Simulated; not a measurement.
# ZrPd6Si6, PBE: a self-consistent calculation at fixed positions

Program: an electronic-structure code (development build), plane waves with its own PAW datasets. The cell is a crystal's, with a point defect. It was generated, and needn't be a real material.

## Input

Lengths are in Å, energies in eV and positions fractional. Keys for the starting density, mixing and convergence are left out.

```yaml
crystal:
  lattice:
    - [3.760723, 0.025599, -0.019879]
    - [1.828155, -7.611681, 0.005575]
    - [0.0367, 0.014045, -6.842288]
  atoms:
    - { symbol: Zr, position: [0.972099, 0.017101, 0.264289] }
    - { symbol: Pd, position: [0.17988, 0.657572, 0.437558] }
    - { symbol: Pd, position: [0.846577, 0.354643, 0.971113] }
    - { symbol: Pd, position: [0.816734, 0.361512, 0.553579] }
    - { symbol: Pd, position: [0.16429, 0.662535, 0.051331] }
    - { symbol: Pd, position: [0.612396, 0.687025, 0.764673] }
    - { symbol: Pd, position: [0.343492, 0.318845, 0.253631] }
    - { symbol: Si, position: [0.432898, 0.145432, 0.96901] }
    - { symbol: Si, position: [0.566929, 0.858816, 0.454967] }
    - { symbol: Si, position: [0.587084, 0.844873, 0.033919] }
    - { symbol: Si, position: [0.423601, 0.132519, 0.530138] }
    - { symbol: Si, position: [0.272188, 0.471769, 0.751021] }
    - { symbol: Si, position: [0.726597, 0.518532, 0.242023] }
kpoints:
  mp_grid: { grid: [5, 3, 3], shift: [0.0, 0.5, 0.5] }
magnetization:
  spin_polarized: false
scf:
  occupations: { method: fermi_dirac, width: 0.0678 }
  lower_state_search: "off"
hamiltonian:
  pseudopotentials: { kind: paw }
  xc: pbe
basis:
  ecutwfc: 420
```

## Result

- Free energy: -49840.5925 eV per cell, -3833.8917 eV per atom (its zero depends on the PAW datasets)
- Energy extrapolated to zero smearing: -49840.5554 eV per cell
- Valence electrons: 144
- k-points at the start of the run: 23
- Spin: not polarised

Electrons near each atom are the smooth valence density's integral over a sphere (radii in Å: Zr 1.40, Pd 1.40, Si 1.40). The spheres may overlap, only waves up to 11 Å⁻¹ are summed, and the values aren't ionic charges.

| Atom | Electrons |
|---|---|
| Zr 1 | 10.28 |
| Pd 2 | 17.63 |
| Pd 3 | 17.73 |
| Pd 4 | 17.59 |
| Pd 5 | 17.77 |
| Pd 6 | 17.68 |
| Pd 7 | 17.82 |
| Si 8 | 3.61 |
| Si 9 | 3.95 |
| Si 10 | 4.04 |
| Si 11 | 3.71 |
| Si 12 | 3.77 |
| Si 13 | 4.06 |

Long-wave Fourier components of the smooth valence density, as its integral over the cell times exp(-iG·r), in electrons:

| h k l | d, Å | Re | Im |
|---|---|---|---|
| 0 1 0 | 7.624 | -40.0 | 1.41 |
| 0 0 1 | 6.842 | 1.46 | -13.7 |
| 0 1 -1 | 5.102 | 9.97 | 9.23 |
| 0 1 1 | 5.082 | -12.8 | -6.33 |
| 0 2 0 | 3.812 | -26.5 | 1.26 |
| 1 0 0 | 3.663 | 8.69 | -1.41 |
| 1 1 0 | 3.639 | 13.1 | -2.46 |
| 0 0 2 | 3.421 | 11.5 | 2.18 |
| 0 2 -1 | 3.336 | -6.83 | 3.99 |
| 0 2 1 | 3.324 | -0.36 | -5.23 |
| 1 0 1 | 3.244 | -25.1 | -8.94 |
| 1 1 1 | 3.226 | 30.1 | -7.03 |
| 1 0 -1 | 3.214 | 29.1 | 10.3 |
| 1 1 -1 | 3.201 | -35.3 | 3.63 |

This state isn't known to be the ground state.
